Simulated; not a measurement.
# Se2Au2, PBEsol: a self-consistent calculation at fixed positions

Program: an electronic-structure code (development build), plane waves with its own PAW datasets. The cell is strained, with displaced atoms. It was generated, and needn't be a real material.

## Input

Lengths are in Å, energies in eV and positions fractional. Keys for the starting density, mixing and convergence are left out.

```yaml
crystal:
  lattice:
    - [0.091848, 3.52128, -0.07025]
    - [4.085289, -1.655891, -0.002559]
    - [1.764322, 0.158784, -5.823225]
  atoms:
    - { symbol: Se, position: [0.212866, 0.334177, 0.22222] }
    - { symbol: Se, position: [0.844162, 0.684058, 0.735982] }
    - { symbol: Au, position: [0.446875, 0.981077, 0.505412] }
    - { symbol: Au, position: [0.009819, 0.975975, 0.999436] }
kpoints:
  mp_grid: { grid: [6, 5, 3], shift: [0.5, 0.0, 0.5] }
magnetization:
  spin_polarized: false
scf:
  occupations: { method: fermi_dirac }
  lower_state_search: "off"
hamiltonian:
  pseudopotentials: { kind: paw }
  xc: pbesol
basis:
  ecutwfc: 420
```

## Result

- Free energy: -36861.7263 eV per cell, -9215.4316 eV per atom (its zero depends on the PAW datasets)
- Energy extrapolated to zero smearing: -36861.7132 eV per cell
- Valence electrons: 70
- k-points at the start of the run: 45
- Spin: not polarised

Electrons near each atom are the smooth valence density's integral over a sphere (radii in Å: Se 1.40, Au 1.40). The spheres may overlap, only waves up to 11 Å⁻¹ are summed, and the values aren't ionic charges.

| Atom | Electrons |
|---|---|
| Se 1 | 15.23 |
| Se 2 | 15.51 |
| Au 3 | 18.13 |
| Au 4 | 18.07 |

Long-wave Fourier components of the smooth valence density, as the integral over the cell of the density times exp(-iG·r), in electrons:

| h k l | d, Å | Re | Im |
|---|---|---|---|
| 0 0 1 | 5.803 | 1.27 | 0.77 |
| 0 1 0 | 3.941 | 16.7 | 4.42 |
| 0 1 1 | 3.832 | -22.4 | -0.69 |
| 1 0 0 | 3.257 | 9.68 | -6.48 |
| 1 -1 0 | 3.167 | 14.1 | -6.94 |
| 1 0 1 | 3.055 | 3.49 | 3.78 |
| 0 0 2 | 2.902 | 2.18 | -6.19 |
| 0 1 -1 | 2.886 | 18.1 | -3.55 |
| 1 -1 -1 | 2.884 | 6.68 | 4.30 |
| 0 1 2 | 2.761 | 29.0 | 3.84 |
| 1 -1 1 | 2.686 | 36.7 | -0.14 |
| 1 0 -1 | 2.665 | 37.8 | -2.57 |
| 1 0 2 | 2.361 | -8.34 | -3.59 |
| 1 -1 -2 | 2.235 | -11.0 | 0.35 |

This state isn't known to be the ground state.
